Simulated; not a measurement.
# Ge2Au2La2, a composed functional: a self-consistent calculation at fixed positions

Program: an electronic-structure code (development build), plane waves with its own PAW datasets. The cell is a known structure type with other elements put in, at an estimated volume. It was generated, and needn't be a real material.

## Input

Lengths are in Å, energies in eV and positions fractional. Keys for the starting density, mixing and convergence are left out.

```yaml
crystal:
  lattice:
    - [2.298381, 3.980912, 0.0]
    - [-2.298381, 3.980912, 0.0]
    - [0.0, 0.0, 7.962833]
  atoms:
    - { symbol: Ge, position: [0.3333, 0.3334, 0.4582] }
    - { symbol: Ge, position: [0.6666, 0.6667, 0.9582] }
    - { symbol: Au, position: [0.3333, 0.3334, 0.0014] }
    - { symbol: Au, position: [0.6666, 0.6667, 0.5014] }
    - { symbol: La, position: [0.0, 0.0, 0.25] }
    - { symbol: La, position: [0.0, 0.0, 0.75] }
kpoints:
  mp_grid: { grid: [3, 3, 1], shift: [0, 0, 0] }
magnetization:
  spin_polarized: false
scf:
  occupations: { method: fermi_dirac }
hamiltonian:
  pseudopotentials: { kind: paw }
  xc:
    exchange: pbe
    correlation: pbe
    exx: { coeff: 0.258, omega: 0.332 }
basis:
  ecutwfc: 420
```

## Result

The hybrid ran on the mesh above. Its free energy and density were then corrected to a 5×5×3 mesh, by adding the change that a PBE run showed between the two meshes.

- Free energy: -47411.3329 eV per cell, -7901.8888 eV per atom (its zero depends on the PAW datasets)
- Valence electrons: 88
- k-points at the start of the run: 4
- Spin: not polarised

Electrons near each atom are the smooth valence density's integral over a sphere (radii in Å: Ge 1.40, Au 1.40, La 1.40). The spheres may overlap, only waves up to 11 Å⁻¹ are summed, and the values aren't ionic charges.

| Atom | Electrons |
|---|---|
| Ge 1 | 12.95 |
| Ge 2 | 12.95 |
| Au 3 | 17.94 |
| Au 4 | 17.94 |
| La 5 | 8.13 |
| La 6 | 8.13 |

Long-wave Fourier components of the smooth valence density, as its integral over the cell times exp(-iG·r), in electrons:

| h k l | d, Å | Re | Im |
|---|---|---|---|
| 0 0 2 | 3.981 | 36.1 | 10.7 |
| 1 0 0 | 3.981 | -13.8 | -0.01 |
| 0 1 0 | 3.981 | -13.8 | 0.01 |
| 1 1 0 | 3.981 | -13.8 | 0.00 |
| 1 0 1 | 3.561 | -5.04 | -5.45 |
| 1 0 -1 | 3.561 | 5.05 | -5.45 |
| 0 1 1 | 3.561 | -5.05 | -5.45 |
| 0 1 -1 | 3.561 | 5.04 | -5.45 |
| 1 1 1 | 3.561 | 5.05 | 5.45 |
| 1 1 -1 | 3.561 | -5.05 | 5.45 |
| 1 0 2 | 2.815 | -26.0 | -4.51 |
| 1 0 -2 | 2.815 | -26.1 | 4.50 |
| 0 1 2 | 2.815 | -26.1 | -4.50 |
| 0 1 -2 | 2.815 | -26.0 | 4.51 |

This state isn't known to be the ground state.
